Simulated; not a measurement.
# BaB2O5Cu, BLYP: a self-consistent calculation at fixed positions

Program: an electronic-structure code (development build), plane waves with its own PAW datasets. The cell is a slab in vacuum. It was generated, and needn't be a real material.

## Input

Lengths are in Å, energies in eV and positions fractional. Keys for the starting density, mixing and convergence are left out.

```yaml
crystal:
  lattice:
    - [4.029902, 0.0, 0.0]
    - [-0.34385, 5.675406, 0.0]
    - [0.0, 0.0, 16.942917]
  atoms:
    - { symbol: Ba, position: [0.032487, 0.135175, 0.117394] }
    - { symbol: B, position: [0.726588, 0.436062, 0.271846] }
    - { symbol: B, position: [0.43945, 0.664879, 0.160922] }
    - { symbol: O, position: [0.578982, 0.469379, 0.192148] }
    - { symbol: O, position: [0.866019, 0.222497, 0.289744] }
    - { symbol: O, position: [0.26909, 0.6153, 0.087993] }
    - { symbol: O, position: [0.502531, 0.251423, 0.011841] }
    - { symbol: O, position: [0.536008, 0.895292, 0.197329] }
    - { symbol: Cu, position: [0.601129, 0.907463, 0.303383] }
kpoints:
  mp_grid: { grid: [5, 3, 1], shift: [0.0, 0.0, 0.0] }
magnetization:
  spin_polarized: false
scf:
  occupations: { method: fermi_dirac }
  lower_state_search: "off"
hamiltonian:
  pseudopotentials: { kind: paw }
  xc: blyp
basis:
  ecutwfc: 420
```

## Result

- Free energy: -15761.2659 eV per cell, -1751.2518 eV per atom (its zero depends on the PAW datasets)
- Energy extrapolated to zero smearing: -15761.1005 eV per cell
- Valence electrons: 65
- k-points at the start of the run: 8
- Spin: not polarised

Electrons near each atom are the smooth valence density's integral over a sphere (radii in Å: Ba 1.40, B 1.15, O 0.95, Cu 1.40). The spheres may overlap, only waves up to 11 Å⁻¹ are summed, and the values aren't ionic charges.

| Atom | Electrons |
|---|---|
| Ba 1 | 7.33 |
| B 2 | 3.62 |
| B 3 | 4.70 |
| O 4 | 5.93 |
| O 5 | 5.72 |
| O 6 | 5.64 |
| O 7 | 5.25 |
| O 8 | 5.79 |
| Cu 9 | 18.53 |

Long-wave Fourier components of the smooth valence density, as its integral over the cell times exp(-iG·r), in electrons:

| h k l | d, Å | Re | Im |
|---|---|---|---|
| 0 0 1 | 16.943 | 15.8 | -49.9 |
| 0 0 2 | 8.472 | -22.7 | -9.37 |
| 0 1 0 | 5.675 | 11.5 | 0.22 |
| 0 0 3 | 5.648 | 8.36 | 8.48 |
| 0 1 1 | 5.381 | -1.44 | -17.5 |
| 0 1 -1 | 5.381 | -10.8 | 5.46 |
| 0 1 2 | 4.715 | -12.9 | 1.40 |
| 0 1 -2 | 4.715 | -8.51 | -18.5 |
| 0 0 4 | 4.236 | 5.27 | -16.3 |
| 1 0 0 | 4.022 | -21.5 | 11.9 |
| 0 1 3 | 4.003 | 8.83 | 5.29 |
| 0 1 -3 | 4.003 | 13.7 | -10.0 |
| 1 0 1 | 3.914 | 11.1 | 8.15 |
| 1 0 -1 | 3.914 | -16.3 | -25.0 |

This state isn't known to be the ground state.
